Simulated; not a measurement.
# SCFe2, PBEsol: a self-consistent calculation at fixed positions

Program: an electronic-structure code (development build), plane waves with its own PAW datasets. The cell is a known structure type with other elements put in, at an estimated volume. It was generated, and needn't be a real material.

## Input

Lengths are in Å, energies in eV and positions fractional. Keys for the starting density, mixing and convergence are left out.

```yaml
crystal:
  lattice:
    - [1.541839, 2.670539, 0.0]
    - [-1.541839, 2.670539, 0.0]
    - [0.0, -1.780359, 5.749359]
  atoms:
    - { symbol: S, position: [0.0, 0.0001, 0.0001] }
    - { symbol: C, position: [0.5, 0.5, 0.5] }
    - { symbol: Fe, position: [0.2322, 0.2322, 0.6966] }
    - { symbol: Fe, position: [0.7678, 0.7678, 0.3034] }
kpoints:
  mp_grid: { grid: [7, 7, 3], shift: [0.5, 0.5, 0.0] }
magnetization:
  spin_polarized: false
scf:
  occupations: { method: fermi_dirac }
  lower_state_search: "off"
hamiltonian:
  pseudopotentials: { kind: paw }
  xc: pbesol
basis:
  ecutwfc: 420
```

## Result

- Free energy: -10027.9019 eV per cell, -2506.9755 eV per atom (its zero depends on the PAW datasets)
- Energy extrapolated to zero smearing: -10027.7862 eV per cell
- Valence electrons: 42
- k-points at the start of the run: 74
- Spin: not polarised

Electrons near each atom are the smooth valence density's integral over a sphere (radii in Å: S 1.32, C 1.06, Fe 1.40). The spheres may overlap, only waves up to 11 Å⁻¹ are summed, and the values aren't ionic charges.

| Atom | Electrons |
|---|---|
| S 1 | 5.33 |
| C 2 | 3.66 |
| Fe 3 | 15.85 |
| Fe 4 | 15.86 |

Long-wave Fourier components of the smooth valence density, as its integral over the cell times exp(-iG·r), in electrons:

| h k l | d, Å | Re | Im |
|---|---|---|---|
| 0 0 1 | 5.749 | -8.17 | 0.00 |
| 0 0 2 | 2.875 | -12.8 | 0.00 |
| 0 1 0 | 2.639 | 2.36 | 0.00 |
| 1 0 0 | 2.639 | 2.36 | 0.00 |
| 1 1 -1 | 2.639 | 2.36 | 0.00 |
| 0 1 -1 | 2.551 | -16.4 | 0.00 |
| 1 0 -1 | 2.551 | -16.4 | 0.00 |
| 1 1 0 | 2.551 | -16.4 | 0.00 |
| 0 1 1 | 2.270 | 19.7 | 0.00 |
| 1 0 1 | 2.270 | 19.7 | 0.00 |
| 1 1 -2 | 2.270 | 19.7 | 0.00 |
| 0 1 -2 | 2.112 | 9.11 | 0.00 |
| 1 0 -2 | 2.112 | 9.11 | 0.00 |
| 1 1 1 | 2.112 | 9.11 | 0.00 |

This state isn't known to be the ground state.
